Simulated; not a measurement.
# PF4, a composed functional: a self-consistent calculation at fixed positions

Program: an electronic-structure code (development build), plane waves with its own PAW datasets. The system is an isolated atom, molecule or cluster in a periodic box.

## Input

Lengths are in Å, energies in eV and positions fractional. Keys for the starting density, mixing and convergence are left out.

```yaml
crystal:
  lattice:
    - [13.696412, 0.0, 0.0]
    - [0.0, 13.696412, 0.0]
    - [0.0, 0.0, 13.696412]
  atoms:
    - { symbol: P, position: [0.5, 0.5, 0.5] }
    - { symbol: F, position: [0.563871127, 0.563871127, 0.563871127] }
    - { symbol: F, position: [0.563871127, 0.436128873, 0.436128873] }
    - { symbol: F, position: [0.436128873, 0.563871127, 0.436128873] }
    - { symbol: F, position: [0.436128873, 0.436128873, 0.563871127] }
kpoints:
  mp_grid: { grid: [1, 1, 1], shift: [0.0, 0.0, 0.0] }
magnetization:
  spin_polarized: true
scf:
  occupations: { method: gaussian, width: 0.1864 }
hamiltonian:
  pseudopotentials: { kind: paw }
  xc: { exchange: r2scan, correlation: pbe }
basis:
  ecutwfc: 500
```

## Result

- Free energy: -3995.8795 eV per cell, -799.1759 eV per atom (its zero depends on the PAW datasets)
- Energy extrapolated to zero smearing: -3995.8795 eV per cell
- Valence electrons: 33
- k-points at the start of the run: 1
- Spin: collinear
- Total spin moment of the cell: about 1.0 μB

Electrons near each atom are the smooth valence density's integral over a sphere (radii in Å: P 1.39, F 0.96). The spheres may overlap, only waves up to 11 Å⁻¹ are summed, and the values aren't ionic charges. The spin moments are the program's own, from other spheres that don't overlap.

| Atom | Electrons | Spin moment, μB |
|---|---|---|
| P 1 | 10.87 | 0.07 |
| F 2 | 6.88 | 0.06 |
| F 3 | 6.88 | 0.06 |
| F 4 | 6.88 | 0.06 |
| F 5 | 6.88 | 0.06 |

Long-wave Fourier components of the smooth valence density, as its integral over the cell times exp(-iG·r), in electrons:

| h k l | d, Å | Re | Im |
|---|---|---|---|
| 0 0 1 | 13.696 | -30.1 | 0.00 |
| 0 1 0 | 13.696 | -30.1 | 0.00 |
| 1 0 0 | 13.696 | -30.1 | 0.00 |
| 0 1 1 | 9.685 | 27.4 | 0.00 |
| 0 1 -1 | 9.685 | 27.4 | 0.00 |
| 1 0 1 | 9.685 | 27.4 | 0.00 |
| 1 0 -1 | 9.685 | 27.4 | 0.00 |
| 1 1 0 | 9.685 | 27.4 | 0.00 |
| 1 -1 0 | 9.685 | 27.4 | 0.00 |
| 1 1 1 | 7.908 | -25.0 | -1.63 |
| 1 1 -1 | 7.908 | -25.0 | 1.63 |
| 1 -1 1 | 7.908 | -25.0 | 1.63 |
| 1 -1 -1 | 7.908 | -25.0 | -1.63 |
| 0 0 2 | 6.848 | 22.2 | 0.00 |

This state isn't known to be the ground state.
